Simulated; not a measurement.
# KAlSe2Tl8, r2SCAN: a self-consistent calculation at fixed positions

Program: an electronic-structure code (development build), plane waves with its own PAW datasets. The cell is a slab in vacuum. It was generated, and needn't be a real material.

## Input

Lengths are in Å, energies in eV and positions fractional. Keys for the starting density, mixing and convergence are left out.

```yaml
crystal:
  lattice:
    - [6.344172, 0.0, 0.0]
    - [-0.372831, 10.628531, 0.0]
    - [0.0, 0.0, 12.957252]
  atoms:
    - { symbol: K, position: [0.258024, 0.012422, 0.22012] }
    - { symbol: Al, position: [0.230839, 0.498047, 0.222488] }
    - { symbol: Se, position: [0.721034, 0.212102, 0.066649] }
    - { symbol: Se, position: [0.738586, 0.767669, 0.346209] }
    - { symbol: Tl, position: [0.763625, 0.017075, 0.099808] }
    - { symbol: Tl, position: [0.746203, 0.977423, 0.34484] }
    - { symbol: Tl, position: [0.104355, 0.306279, 0.360055] }
    - { symbol: Tl, position: [0.591834, 0.317169, 0.193795] }
    - { symbol: Tl, position: [0.037663, 0.298985, 0.056958] }
    - { symbol: Tl, position: [0.065732, 0.684318, 0.359627] }
    - { symbol: Tl, position: [0.108661, 0.688896, 0.068818] }
    - { symbol: Tl, position: [0.605309, 0.696142, 0.217665] }
kpoints:
  mp_grid: { grid: [3, 2, 1], shift: [0.5, 0.0, 0.0] }
magnetization:
  spin_polarized: false
scf:
  occupations: { method: fermi_dirac }
  lower_state_search: "off"
hamiltonian:
  pseudopotentials: { kind: paw }
  xc: r2scan
basis:
  ecutwfc: 500
```

## Result

- Free energy: -104691.7704 eV per cell, -8724.3142 eV per atom (its zero depends on the PAW datasets)
- Energy extrapolated to zero smearing: -104691.6191 eV per cell
- Valence electrons: 148
- k-points at the start of the run: 4
- Spin: not polarised

Electrons near each atom are the smooth valence density's integral over a sphere (radii in Å: K 1.40, Al 1.40, Se 1.40, Tl 1.40). The spheres may overlap, only waves up to 11 Å⁻¹ are summed, and the values aren't ionic charges.

| Atom | Electrons |
|---|---|
| K 1 | 7.83 |
| Al 2 | 1.81 |
| Se 3 | 16.22 |
| Se 4 | 16.30 |
| Tl 5 | 11.63 |
| Tl 6 | 11.52 |
| Tl 7 | 11.21 |
| Tl 8 | 11.57 |
| Tl 9 | 11.56 |
| Tl 10 | 11.47 |
| Tl 11 | 11.19 |
| Tl 12 | 11.83 |

Long-wave Fourier components of the smooth valence density, as its integral over the cell times exp(-iG·r), in electrons:

| h k l | d, Å | Re | Im |
|---|---|---|---|
| 0 0 1 | 12.957 | 24.5 | -101 |
| 0 1 0 | 10.629 | 8.78 | -0.12 |
| 0 1 1 | 8.218 | 9.72 | -32.3 |
| 0 1 -1 | 8.218 | -5.50 | -19.2 |
| 0 0 2 | 6.479 | -12.4 | -6.48 |
| 1 0 0 | 6.340 | 17.0 | 33.2 |
| 1 0 1 | 5.695 | 23.1 | 4.56 |
| 1 0 -1 | 5.695 | -23.3 | 10.2 |
| 0 1 2 | 5.532 | -27.8 | -19.2 |
| 0 1 -2 | 5.532 | 26.2 | -15.7 |
| 1 -1 0 | 5.531 | -6.42 | 22.7 |
| 1 1 0 | 5.363 | -7.72 | 23.2 |
| 0 2 0 | 5.314 | -43.0 | -4.54 |
| 1 -1 1 | 5.087 | -14.4 | -4.21 |

This state isn't known to be the ground state.
